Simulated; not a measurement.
# Mo2Cl8F2, LDA with spin-orbit coupling: a self-consistent calculation at fixed positions

Program: an electronic-structure code (development build), plane waves with its own PAW datasets. The cell is a known structure type with other elements put in, at an estimated volume. It was generated, and needn't be a real material.

## Input

Lengths are in Å, energies in eV and positions fractional. Keys for the starting density, mixing and convergence are left out.

```yaml
crystal:
  lattice:
    - [6.338027, 0.0, 0.0]
    - [-0.360725, 7.323173, 0.0]
    - [-2.115878, -1.792542, 6.67562]
  atoms:
    - { symbol: Mo, position: [0.08, 0.267, 0.202] }
    - { symbol: Mo, position: [0.92, 0.733, 0.798] }
    - { symbol: Cl, position: [0.835, 0.108, 0.328] }
    - { symbol: Cl, position: [0.165, 0.892, 0.672] }
    - { symbol: Cl, position: [0.814, 0.137, 0.88] }
    - { symbol: Cl, position: [0.186, 0.863, 0.12] }
    - { symbol: Cl, position: [0.364, 0.277, 0.515] }
    - { symbol: Cl, position: [0.636, 0.723, 0.485] }
    - { symbol: Cl, position: [0.345, 0.313, 0.065] }
    - { symbol: Cl, position: [0.655, 0.687, 0.935] }
    - { symbol: F, position: [0.999, 0.488, 0.262] }
    - { symbol: F, position: [0.001, 0.512, 0.738] }
kpoints:
  mp_grid: { grid: [3, 3, 3], shift: [0.0, 0.0, 0.5] }
magnetization:
  noncollinear: true
  spin_orbit: true
scf:
  occupations: { method: gaussian, width: 0.0123 }
hamiltonian:
  pseudopotentials: { kind: paw_fr }
  xc: lda
basis:
  ecutwfc: 420
```

## Result

- Free energy: -19633.4032 eV per cell, -1636.1169 eV per atom (its zero depends on the PAW datasets)
- Energy extrapolated to zero smearing: -19633.4014 eV per cell
- Valence electrons: 98
- k-points at the start of the run: 14
- Spin: spinor wavefunctions, with every site's spin moment under 0.01 μB

Electrons near each atom are the smooth valence density's integral over a sphere (radii in Å: Mo 1.40, Cl 1.28, F 0.96). The spheres may overlap, only waves up to 11 Å⁻¹ are summed, and the values aren't ionic charges.

| Atom | Electrons |
|---|---|
| Mo 1 | 13.14 |
| Mo 2 | 13.14 |
| Cl 3 | 6.10 |
| Cl 4 | 6.10 |
| Cl 5 | 6.15 |
| Cl 6 | 6.15 |
| Cl 7 | 6.09 |
| Cl 8 | 6.09 |
| Cl 9 | 6.18 |
| Cl 10 | 6.18 |
| F 11 | 6.74 |
| F 12 | 6.74 |

Long-wave Fourier components of the smooth valence density, as its integral over the cell times exp(-iG·r), in electrons:

| h k l | d, Å | Re | Im |
|---|---|---|---|
| 0 1 0 | 7.073 | -4.96 | 0.00 |
| 0 0 1 | 6.676 | 8.10 | 0.00 |
| 1 0 0 | 6.012 | 29.6 | 0.00 |
| 0 1 -1 | 5.639 | 25.4 | 0.00 |
| 1 0 -1 | 5.384 | 18.3 | 0.00 |
| 1 -1 0 | 4.896 | 9.10 | 0.00 |
| 1 1 -1 | 4.497 | 14.4 | 0.00 |
| 0 1 1 | 4.327 | -23.3 | 0.00 |
| 1 1 0 | 4.319 | -16.5 | 0.00 |
| 1 -1 -1 | 4.098 | -19.0 | 0.00 |
| 1 0 1 | 3.901 | -3.84 | 0.00 |
| 1 -1 1 | 3.813 | 19.9 | 0.00 |
| 0 2 0 | 3.536 | -19.2 | 0.00 |
| 0 2 -1 | 3.526 | -11.0 | 0.00 |

A later search on this cell and these settings reached a lower state, so the state above isn't the ground state.
